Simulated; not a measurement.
# Cd6Ba3, r2SCAN: a self-consistent calculation at fixed positions

Program: an electronic-structure code (development build), plane waves with its own PAW datasets. The cell is a slab in vacuum. It was generated, and needn't be a real material.

## Input

Lengths are in Å, energies in eV and positions fractional. Keys for the starting density, mixing and convergence are left out.

```yaml
crystal:
  lattice:
    - [6.256513, 0.0, 0.0]
    - [-2.0734, 4.542617, 0.0]
    - [0.0, 0.0, 18.495093]
  atoms:
    - { symbol: Cd, position: [0.200084, 0.69428, 0.034203] }
    - { symbol: Cd, position: [0.768135, 0.421186, 0.195553] }
    - { symbol: Cd, position: [0.353972, 0.20063, 0.3501] }
    - { symbol: Cd, position: [0.283072, 0.125389, 0.112009] }
    - { symbol: Cd, position: [0.937079, 0.92886, 0.244665] }
    - { symbol: Cd, position: [0.540908, 0.767209, 0.380414] }
    - { symbol: Ba, position: [0.73973, 0.92409, 0.086698] }
    - { symbol: Ba, position: [0.352376, 0.659596, 0.218237] }
    - { symbol: Ba, position: [0.935226, 0.409323, 0.36566] }
kpoints:
  mp_grid: { grid: [3, 4, 1], shift: [0.5, 0.5, 0.0] }
magnetization:
  spin_polarized: false
scf:
  occupations: { method: methfessel_paxton, width: 0.0136 }
  lower_state_search: "off"
hamiltonian:
  pseudopotentials: { kind: paw }
  xc: r2scan
basis:
  ecutwfc: 500
```

## Result

- Free energy: -67500.8080 eV per cell, -7500.0898 eV per atom (its zero depends on the PAW datasets)
- Energy extrapolated to zero smearing: -67500.8080 eV per cell
- Valence electrons: 150
- k-points at the start of the run: 6
- Spin: not polarised

Electrons near each atom are the smooth valence density's integral over a sphere (radii in Å: Cd 1.40, Ba 1.40). The spheres may overlap, only waves up to 11 Å⁻¹ are summed, and the values aren't ionic charges.

| Atom | Electrons |
|---|---|
| Cd 1 | 18.80 |
| Cd 2 | 18.96 |
| Cd 3 | 18.86 |
| Cd 4 | 18.94 |
| Cd 5 | 18.97 |
| Cd 6 | 18.85 |
| Ba 7 | 7.47 |
| Ba 8 | 7.50 |
| Ba 9 | 7.44 |

Long-wave Fourier components of the smooth valence density, as its integral over the cell times exp(-iG·r), in electrons:

| h k l | d, Å | Re | Im |
|---|---|---|---|
| 0 0 1 | 18.495 | 19.4 | -107 |
| 0 0 2 | 9.248 | -23.1 | -5.41 |
| 0 0 3 | 6.165 | 17.8 | -24.0 |
| 1 0 0 | 5.692 | -6.08 | -15.3 |
| 1 0 1 | 5.440 | 17.6 | -12.6 |
| 1 0 -1 | 5.440 | 16.6 | -18.3 |
| 1 0 2 | 4.847 | -10.8 | -45.1 |
| 1 0 -2 | 4.847 | -6.14 | -5.77 |
| 0 0 4 | 4.624 | -20.4 | -9.03 |
| 1 -1 0 | 4.602 | 6.10 | -13.1 |
| 0 1 0 | 4.543 | 10.4 | 8.14 |
| 1 -1 1 | 4.466 | -27.1 | -27.6 |
| 1 -1 -1 | 4.466 | -0.36 | 0.69 |
| 0 1 1 | 4.412 | -0.57 | -2.52 |

This state isn't known to be the ground state.
